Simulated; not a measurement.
# TaGa3, PBEsol: a self-consistent calculation at fixed positions

Program: an electronic-structure code (development build), plane waves with its own PAW datasets. The cell is a known structure type with other elements put in, then strained and with its atoms displaced. It was generated, and needn't be a real material.

## Input

Lengths are in Å, energies in eV and positions fractional. Keys for the starting density, mixing and convergence are left out.

```yaml
crystal:
  lattice:
    - [-0.070318, 4.120167, 0.092877]
    - [4.096759, -0.070318, 0.016401]
    - [1.994989, 1.921677, -4.334866]
  atoms:
    - { symbol: Ta, position: [0.507438, 0.503766, 0.043519] }
    - { symbol: Ga, position: [0.966545, 0.040179, 0.00283] }
    - { symbol: Ga, position: [0.783659, 0.216609, 0.485782] }
    - { symbol: Ga, position: [0.233469, 0.691381, 0.482077] }
kpoints:
  mp_grid: { grid: [5, 5, 4], shift: [0.5, 0.0, 0.0] }
magnetization:
  spin_polarized: false
scf:
  occupations: { method: fermi_dirac }
  lower_state_search: "off"
hamiltonian:
  pseudopotentials: { kind: paw }
  xc: pbesol
basis:
  ecutwfc: 420
```

## Result

- Free energy: -21035.6646 eV per cell, -5258.9162 eV per atom (its zero depends on the PAW datasets)
- Energy extrapolated to zero smearing: -21035.6420 eV per cell
- Valence electrons: 52
- k-points at the start of the run: 51
- Spin: not polarised

Electrons near each atom are the smooth valence density's integral over a sphere (radii in Å: Ta 1.40, Ga 1.40). The spheres may overlap, only waves up to 11 Å⁻¹ are summed, and the values aren't ionic charges.

| Atom | Electrons |
|---|---|
| Ta 1 | 11.05 |
| Ga 2 | 12.04 |
| Ga 3 | 12.05 |
| Ga 4 | 12.07 |

Long-wave Fourier components of the smooth valence density, as its integral over the cell times exp(-iG·r), in electrons:

| h k l | d, Å | Re | Im |
|---|---|---|---|
| 0 0 1 | 4.386 | -1.83 | -4.87 |
| 1 0 0 | 3.793 | 4.84 | 2.36 |
| 0 1 0 | 3.724 | 0.08 | -2.78 |
| 0 1 1 | 3.697 | 3.64 | 0.46 |
| 1 0 1 | 3.661 | -1.14 | 4.34 |
| 1 -1 0 | 2.954 | -2.43 | 9.91 |
| 1 1 1 | 2.854 | -1.59 | -8.31 |
| 1 -1 -1 | 2.481 | 26.5 | -1.96 |
| 1 0 -1 | 2.437 | 0.83 | 1.07 |
| 1 1 0 | 2.435 | 27.9 | 2.95 |
| 1 -1 1 | 2.421 | 27.1 | -1.79 |
| 0 1 -1 | 2.390 | 4.23 | -2.86 |
| 0 1 2 | 2.369 | 2.30 | -0.56 |
| 1 1 2 | 2.351 | 25.0 | 3.14 |

This state isn't known to be the ground state.
